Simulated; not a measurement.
# Ni4B4Cu4, r2SCAN: a self-consistent calculation at fixed positions

Program: an electronic-structure code (development build), plane waves with its own PAW datasets. The cell is a known structure type with other elements put in, then strained and with its atoms displaced. It was generated, and needn't be a real material.

## Input

Lengths are in Å, energies in eV and positions fractional. Keys for the starting density, mixing and convergence are left out.

```yaml
crystal:
  lattice:
    - [0.074234, 4.304404, 3.225261]
    - [-0.015315, -4.282111, 3.195249]
    - [4.922369, 0.039964, -3.164982]
  atoms:
    - { symbol: Ni, position: [0.69601, 0.651464, 0.230098] }
    - { symbol: Ni, position: [0.361011, 0.414573, 0.766434] }
    - { symbol: Ni, position: [0.153889, 0.670881, 0.25524] }
    - { symbol: Ni, position: [0.332014, 0.85284, 0.714774] }
    - { symbol: B, position: [0.745252, 0.321979, 0.998742] }
    - { symbol: B, position: [0.341304, 0.742419, 0.027278] }
    - { symbol: B, position: [0.472999, 0.58038, 0.542467] }
    - { symbol: B, position: [0.058078, 0.942807, 0.441544] }
    - { symbol: Cu, position: [0.932438, 0.574125, 0.768836] }
    - { symbol: Cu, position: [0.830416, 0.132075, 0.271269] }
    - { symbol: Cu, position: [0.870977, 0.106851, 0.825029] }
    - { symbol: Cu, position: [0.301152, 0.097657, 0.228942] }
kpoints:
  mp_grid: { grid: [4, 4, 4], shift: [0.0, 0.0, 0.5] }
magnetization:
  spin_polarized: false
scf:
  occupations: { method: methfessel_paxton, width: 0.0464 }
  lower_state_search: "off"
hamiltonian:
  pseudopotentials: { kind: paw }
  xc: r2scan
basis:
  ecutwfc: 500
```

## Result

- Free energy: -50527.9713 eV per cell, -4210.6643 eV per atom (its zero depends on the PAW datasets)
- Energy extrapolated to zero smearing: -50527.9712 eV per cell
- Valence electrons: 160
- k-points at the start of the run: 32
- Spin: not polarised

Electrons near each atom are the smooth valence density's integral over a sphere (radii in Å: Ni 1.38, B 1.15, Cu 1.40). The spheres may overlap, only waves up to 11 Å⁻¹ are summed, and the values aren't ionic charges.

| Atom | Electrons |
|---|---|
| Ni 1 | 18.23 |
| Ni 2 | 18.02 |
| Ni 3 | 18.47 |
| Ni 4 | 18.11 |
| B 5 | 3.26 |
| B 6 | 3.15 |
| B 7 | 2.73 |
| B 8 | 3.32 |
| Cu 9 | 18.73 |
| Cu 10 | 18.71 |
| Cu 11 | 18.85 |
| Cu 12 | 18.76 |

Long-wave Fourier components of the smooth valence density, as its integral over the cell times exp(-iG·r), in electrons:

| h k l | d, Å | Re | Im |
|---|---|---|---|
| 0 0 1 | 4.950 | 9.56 | -2.61 |
| 1 0 0 | 4.626 | 14.1 | -6.97 |
| 0 1 0 | 4.555 | 1.51 | 8.43 |
| 0 1 -1 | 4.547 | -3.79 | 9.39 |
| 1 0 -1 | 4.524 | -3.92 | 7.67 |
| 1 -1 0 | 4.293 | -11.1 | 0.75 |
| 1 -1 1 | 3.277 | -8.21 | -5.27 |
| 1 -1 -1 | 3.210 | 13.1 | 9.87 |
| 1 1 -1 | 3.210 | 7.09 | -3.98 |
| 1 0 1 | 2.815 | 10.2 | 6.64 |
| 0 1 1 | 2.777 | 1.47 | -19.8 |
| 0 1 -2 | 2.772 | -11.9 | -9.66 |
| 1 0 -2 | 2.746 | 5.27 | -9.84 |
| 1 1 0 | 2.716 | 12.1 | -1.98 |

This state isn't known to be the ground state.
